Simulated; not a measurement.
# K2Sn2Sb2, r2SCAN: a self-consistent calculation at fixed positions

Program: an electronic-structure code (development build), plane waves with its own PAW datasets. The cell is strained, with displaced atoms. It was generated, and needn't be a real material.

## Input

Lengths are in Å, energies in eV and positions fractional. Keys for the starting density, mixing and convergence are left out.

```yaml
crystal:
  lattice:
    - [2.185663, 3.658448, 0.05166]
    - [-2.099961, 3.608968, 0.099337]
    - [-0.144029, 0.263359, 13.357891]
  atoms:
    - { symbol: K, position: [0.357877, 0.344607, 0.698238] }
    - { symbol: K, position: [0.644143, 0.71228, 0.204973] }
    - { symbol: Sn, position: [0.996122, 0.012959, 0.999374] }
    - { symbol: Sn, position: [0.003591, 0.987668, 0.511924] }
    - { symbol: Sb, position: [0.363539, 0.322189, 0.394996] }
    - { symbol: Sb, position: [0.642928, 0.692127, 0.892412] }
kpoints:
  mp_grid: { grid: [5, 5, 2], shift: [0.0, 0.0, 0.0] }
magnetization:
  spin_polarized: false
scf:
  occupations: { method: gaussian, width: 0.1352 }
  lower_state_search: "off"
hamiltonian:
  pseudopotentials: { kind: paw }
  xc: r2scan
basis:
  ecutwfc: 500
```

## Result

- Free energy: -28162.7447 eV per cell, -4693.7908 eV per atom (its zero depends on the PAW datasets)
- Energy extrapolated to zero smearing: -28162.7447 eV per cell
- Valence electrons: 76
- k-points at the start of the run: 26
- Spin: not polarised

Electrons near each atom are the smooth valence density's integral over a sphere (radii in Å: K 1.40, Sn 1.40, Sb 1.40). The spheres may overlap, only waves up to 11 Å⁻¹ are summed, and the values aren't ionic charges.

| Atom | Electrons |
|---|---|
| K 1 | 7.85 |
| K 2 | 7.84 |
| Sn 3 | 12.27 |
| Sn 4 | 12.23 |
| Sb 5 | 13.16 |
| Sb 6 | 13.21 |

Long-wave Fourier components of the smooth valence density, as the integral over the cell of the density times exp(-iG·r), in electrons:

| h k l | d, Å | Re | Im |
|---|---|---|---|
| 0 0 1 | 13.347 | -0.45 | 1.15 |
| 0 0 2 | 6.673 | 18.1 | 15.3 |
| 0 0 3 | 4.449 | 0.27 | 2.85 |
| 1 0 0 | 3.729 | -1.47 | 0.34 |
| 0 1 0 | 3.651 | 6.16 | 1.22 |
| 1 1 0 | 3.631 | 4.34 | 1.62 |
| 1 0 1 | 3.593 | -0.58 | 16.4 |
| 1 0 -1 | 3.590 | 1.61 | 14.7 |
| 0 1 1 | 3.558 | -0.32 | 15.7 |
| 1 1 1 | 3.540 | 0.30 | -16.5 |
| 0 1 -1 | 3.487 | 3.06 | 16.6 |
| 1 1 -1 | 3.468 | -2.85 | -19.7 |
| 0 0 4 | 3.337 | 3.79 | 16.2 |
| 0 1 2 | 3.259 | 18.9 | -7.31 |

This state isn't known to be the ground state.
